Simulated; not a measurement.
# NbF6Rb2, PBE: a self-consistent calculation at fixed positions

Program: an electronic-structure code (development build), plane waves with its own PAW datasets. The cell matches entry 4030277 of the Crystallography Open Database, at 1.021 times its volume per atom.

## Input

Lengths are in Å, energies in eV and positions fractional. Keys for the starting density, mixing and convergence are left out.

```yaml
crystal:
  lattice:
    - [3.056948, 5.294786, 0.0]
    - [-3.056948, 5.294786, 0.0]
    - [0.0, 0.0, 4.834599]
  atoms:
    - { symbol: Nb, position: [0.0, 0.0, 0.0] }
    - { symbol: F, position: [0.156, 0.688, 0.202] }
    - { symbol: F, position: [0.156, 0.156, 0.202] }
    - { symbol: F, position: [0.688, 0.156, 0.202] }
    - { symbol: F, position: [0.844, 0.312, 0.798] }
    - { symbol: F, position: [0.312, 0.844, 0.798] }
    - { symbol: F, position: [0.844, 0.844, 0.798] }
    - { symbol: Rb, position: [0.33333, 0.33334, 0.669] }
    - { symbol: Rb, position: [0.66667, 0.66666, 0.331] }
kpoints:
  mp_grid: { grid: [4, 4, 4], shift: [0.0, 0.0, 0.0] }
magnetization:
  spin_polarized: false
scf:
  occupations: { method: fermi_dirac }
  lower_state_search: "off"
hamiltonian:
  pseudopotentials: { kind: paw }
  xc: pbe
basis:
  ecutwfc: 420
```

## Result

- Free energy: -15946.8177 eV per cell, -1771.8686 eV per atom (its zero depends on the PAW datasets)
- Energy extrapolated to zero smearing: -15946.6987 eV per cell
- Valence electrons: 73
- k-points at the start of the run: 13
- Spin: not polarised

Electrons near each atom are the smooth valence density's integral over a sphere (radii in Å: Nb 1.40, F 0.96, Rb 1.40). The spheres may overlap, only waves up to 11 Å⁻¹ are summed, and the values aren't ionic charges.

| Atom | Electrons |
|---|---|
| Nb 1 | 12.47 |
| F 2 | 6.76 |
| F 3 | 6.76 |
| F 4 | 6.76 |
| F 5 | 6.76 |
| F 6 | 6.76 |
| F 7 | 6.76 |
| Rb 8 | 7.44 |
| Rb 9 | 7.44 |

Long-wave Fourier components of the smooth valence density, as its integral over the cell times exp(-iG·r), in electrons:

| h k l | d, Å | Re | Im |
|---|---|---|---|
| 0 1 0 | 5.295 | 12.9 | 0.00 |
| 1 0 0 | 5.295 | 12.9 | 0.00 |
| 1 1 0 | 5.295 | 12.9 | 0.00 |
| 0 0 1 | 4.835 | 14.8 | 0.00 |
| 0 1 1 | 3.570 | 12.1 | 0.00 |
| 0 1 -1 | 3.570 | 13.6 | 0.00 |
| 1 0 1 | 3.570 | 12.1 | 0.00 |
| 1 0 -1 | 3.570 | 13.6 | 0.00 |
| 1 1 1 | 3.570 | 13.6 | 0.00 |
| 1 1 -1 | 3.570 | 12.1 | 0.00 |
| 1 2 0 | 3.057 | 4.73 | 0.00 |
| 2 1 0 | 3.057 | 4.73 | 0.00 |
| 1 -1 0 | 3.057 | 4.73 | 0.00 |
| 0 2 0 | 2.647 | -12.7 | 0.00 |

This state isn't known to be the ground state.
